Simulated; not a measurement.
# Sr4Bi4Zn2, a composed functional: a self-consistent calculation at fixed positions

Program: an electronic-structure code (development build), plane waves with its own PAW datasets. The cell is a known structure type with other elements put in, at an estimated volume. It was generated, and needn't be a real material.

## Input

Lengths are in Å, energies in eV and positions fractional. Keys for the starting density, mixing and convergence are left out.

```yaml
crystal:
  lattice:
    - [0.0, 0.0, 6.933317]
    - [7.005203, -3.560061, 3.466658]
    - [7.005203, 3.560061, -3.466658]
  atoms:
    - { symbol: Sr, position: [0.29327, 0.07086, 0.6574] }
    - { symbol: Sr, position: [0.70673, 0.92914, 0.3426] }
    - { symbol: Sr, position: [0.20673, 0.6574, 0.07086] }
    - { symbol: Sr, position: [0.79327, 0.3426, 0.92914] }
    - { symbol: Bi, position: [0.28871, 0.82502, 0.40244] }
    - { symbol: Bi, position: [0.71129, 0.17498, 0.59756] }
    - { symbol: Bi, position: [0.21129, 0.40244, 0.82502] }
    - { symbol: Bi, position: [0.78871, 0.59756, 0.17498] }
    - { symbol: Zn, position: [0.25, 0.5, 0.5] }
    - { symbol: Zn, position: [0.75, 0.5, 0.5] }
kpoints:
  mp_grid: { grid: [2, 2, 2], shift: [0, 0, 0] }
magnetization:
  spin_polarized: false
scf:
  occupations: { method: fermi_dirac }
hamiltonian:
  pseudopotentials: { kind: paw }
  xc:
    exchange: pbe
    correlation: pbe
    exx: { coeff: 0.291, omega: 0.124 }
basis:
  ecutwfc: 420
```

## Result

The hybrid ran on the mesh above. Its free energy and density were then corrected to a 4×3×3 mesh, by adding the change that a PBE run showed between the two meshes.

- Free energy: -70438.9131 eV per cell, -7043.8913 eV per atom (its zero depends on the PAW datasets)
- Valence electrons: 124
- k-points at the start of the run: 5
- Spin: not polarised

Electrons near each atom are the smooth valence density's integral over a sphere (radii in Å: Sr 1.40, Bi 1.40, Zn 1.40). The spheres may overlap, only waves up to 11 Å⁻¹ are summed, and the values aren't ionic charges.

| Atom | Electrons |
|---|---|
| Sr 1 | 7.95 |
| Sr 2 | 7.95 |
| Sr 3 | 7.95 |
| Sr 4 | 7.95 |
| Bi 5 | 13.01 |
| Bi 6 | 13.01 |
| Bi 7 | 13.01 |
| Bi 8 | 13.01 |
| Zn 9 | 11.18 |
| Zn 10 | 11.18 |

Long-wave Fourier components of the smooth valence density, as its integral over the cell times exp(-iG·r), in electrons:

| h k l | d, Å | Re | Im |
|---|---|---|---|
| 0 1 1 | 7.005 | 25.2 | 0.00 |
| 0 0 1 | 6.348 | -25.6 | 0.00 |
| 0 1 0 | 6.348 | -25.6 | 0.00 |
| 1 0 -2 | 4.052 | -16.7 | 0.00 |
| 1 1 1 | 4.052 | -16.7 | 0.00 |
| 1 2 0 | 4.052 | 16.7 | 0.00 |
| 1 -1 -1 | 4.052 | 16.7 | 0.00 |
| 0 1 2 | 3.905 | -18.8 | 0.00 |
| 0 2 1 | 3.905 | -18.8 | 0.00 |
| 0 1 -1 | 3.560 | -33.6 | 0.00 |
| 0 2 2 | 3.503 | -38.1 | 0.00 |
| 2 1 -1 | 3.467 | 40.1 | 0.00 |
| 0 0 2 | 3.174 | 15.3 | 0.00 |
| 0 2 0 | 3.174 | 15.3 | 0.00 |

This state isn't known to be the ground state.
